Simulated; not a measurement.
# F8Cu2K4Y4Zn2Te8, a composed functional: a self-consistent calculation at fixed positions

Program: an electronic-structure code (development build), plane waves with its own PAW datasets. The cell is a stack of two films. It was generated, and needn't be a real material.

## Input

Lengths are in Å, energies in eV and positions fractional. Keys for the starting density, mixing and convergence are left out.

```yaml
crystal:
  lattice:
    - [5.906894, 0.016051, -0.01433]
    - [-0.016051, -5.909475, -0.030153]
    - [-0.046602, 0.098061, 19.273133]
  atoms:
    - { symbol: F, position: [0.745478, 0.095193, 0.160615] }
    - { symbol: F, position: [0.210901, 0.577589, 0.156939] }
    - { symbol: F, position: [0.711549, 0.586712, 0.161422] }
    - { symbol: F, position: [0.23859, 0.059981, 0.155757] }
    - { symbol: Cu, position: [0.974758, 0.333874, 0.162996] }
    - { symbol: Cu, position: [0.483307, 0.838926, 0.157376] }
    - { symbol: F, position: [0.956789, 0.332858, 0.250013] }
    - { symbol: F, position: [0.491524, 0.824178, 0.060813] }
    - { symbol: F, position: [0.958385, 0.325449, 0.063495] }
    - { symbol: F, position: [0.476338, 0.81576, 0.251381] }
    - { symbol: K, position: [0.96973, 0.811841, 0.064815] }
    - { symbol: K, position: [0.464145, 0.346083, 0.244705] }
    - { symbol: K, position: [0.971917, 0.833913, 0.243768] }
    - { symbol: K, position: [0.468589, 0.325167, 0.074825] }
    - { symbol: "Y", position: [0.436797, 0.353072, 0.534484] }
    - { symbol: "Y", position: [0.943744, 0.851481, 0.855431] }
    - { symbol: "Y", position: [0.94439, 0.321155, 0.368513] }
    - { symbol: "Y", position: [0.443731, 0.847573, 0.693187] }
    - { symbol: Zn, position: [0.950242, 0.853359, 0.530288] }
    - { symbol: Zn, position: [0.440578, 0.340058, 0.852866] }
    - { symbol: Te, position: [0.181794, 0.08518, 0.446265] }
    - { symbol: Te, position: [0.682477, 0.603998, 0.775776] }
    - { symbol: Te, position: [0.178082, 0.605775, 0.606942] }
    - { symbol: Te, position: [0.685804, 0.08671, 0.935185] }
    - { symbol: Te, position: [0.679881, 0.583662, 0.448402] }
    - { symbol: Te, position: [0.188603, 0.105874, 0.77758] }
    - { symbol: Te, position: [0.689119, 0.098299, 0.611797] }
    - { symbol: Te, position: [0.191774, 0.596801, 0.936233] }
kpoints:
  mp_grid: { grid: [3, 3, 1], shift: [0.5, 0.0, 0.5] }
magnetization:
  spin_polarized: false
scf:
  occupations: { method: gaussian, width: 0.0188 }
  lower_state_search: "off"
hamiltonian:
  pseudopotentials: { kind: paw }
  xc:
    exchange: { pbe: { weight: 1.0, kappa: 0.912, mu: 0.1025 } }
    correlation: pbesol
basis:
  ecutwfc: 420
```

## Result

- Free energy: -102319.2095 eV per cell, -3654.2575 eV per atom (its zero depends on the PAW datasets)
- Energy extrapolated to zero smearing: -102319.2046 eV per cell
- Valence electrons: 326
- k-points at the start of the run: 5
- Spin: not polarised

Electrons near each atom are the smooth valence density's integral over a sphere (radii in Å: F 0.96, Cu 1.40, K 1.40, Y 1.40, Zn 1.40, Te 1.40). The spheres may overlap, only waves up to 11 Å⁻¹ are summed, and the values aren't ionic charges.

| Atom | Electrons |
|---|---|
| F 1 | 6.70 |
| F 2 | 6.69 |
| F 3 | 6.70 |
| F 4 | 6.69 |
| Cu 5 | 19.68 |
| Cu 6 | 19.29 |
| F 7 | 6.81 |
| F 8 | 6.66 |
| F 9 | 6.65 |
| F 10 | 6.69 |
| K 11 | 7.85 |
| K 12 | 7.83 |
| K 13 | 7.84 |
| K 14 | 7.85 |
| Y 15 | 9.34 |
| Y 16 | 9.43 |
| Y 17 | 9.14 |
| Y 18 | 9.31 |
| Zn 19 | 11.34 |
| Zn 20 | 11.35 |
| Te 21 | 14.46 |
| Te 22 | 14.45 |
| Te 23 | 14.46 |
| Te 24 | 14.24 |
| Te 25 | 14.38 |
| Te 26 | 14.44 |
| Te 27 | 14.43 |
| Te 28 | 14.23 |

Long-wave Fourier components of the smooth valence density, as its integral over the cell times exp(-iG·r), in electrons:

| h k l | d, Å | Re | Im |
|---|---|---|---|
| 0 0 1 | 19.272 | 25.5 | -21.6 |
| 0 0 2 | 9.636 | -8.97 | -45.6 |
| 0 0 3 | 6.424 | -79.7 | 4.88 |
| 0 1 0 | 5.909 | 1.52 | 1.01 |
| 1 0 0 | 5.907 | -0.22 | 1.58 |
| 0 1 -1 | 5.666 | 10.7 | -7.69 |
| 1 0 -1 | 5.655 | -14.2 | 14.3 |
| 1 0 1 | 5.640 | -0.03 | -15.2 |
| 0 1 1 | 5.633 | -10.8 | 9.57 |
| 0 1 -2 | 5.061 | -14.8 | 7.42 |
| 1 0 -2 | 5.047 | 9.67 | -8.36 |
| 1 0 2 | 5.025 | 6.98 | 10.5 |
| 0 1 2 | 5.015 | 13.7 | -6.73 |
| 0 0 4 | 4.818 | -22.4 | 29.8 |

This state isn't known to be the ground state.
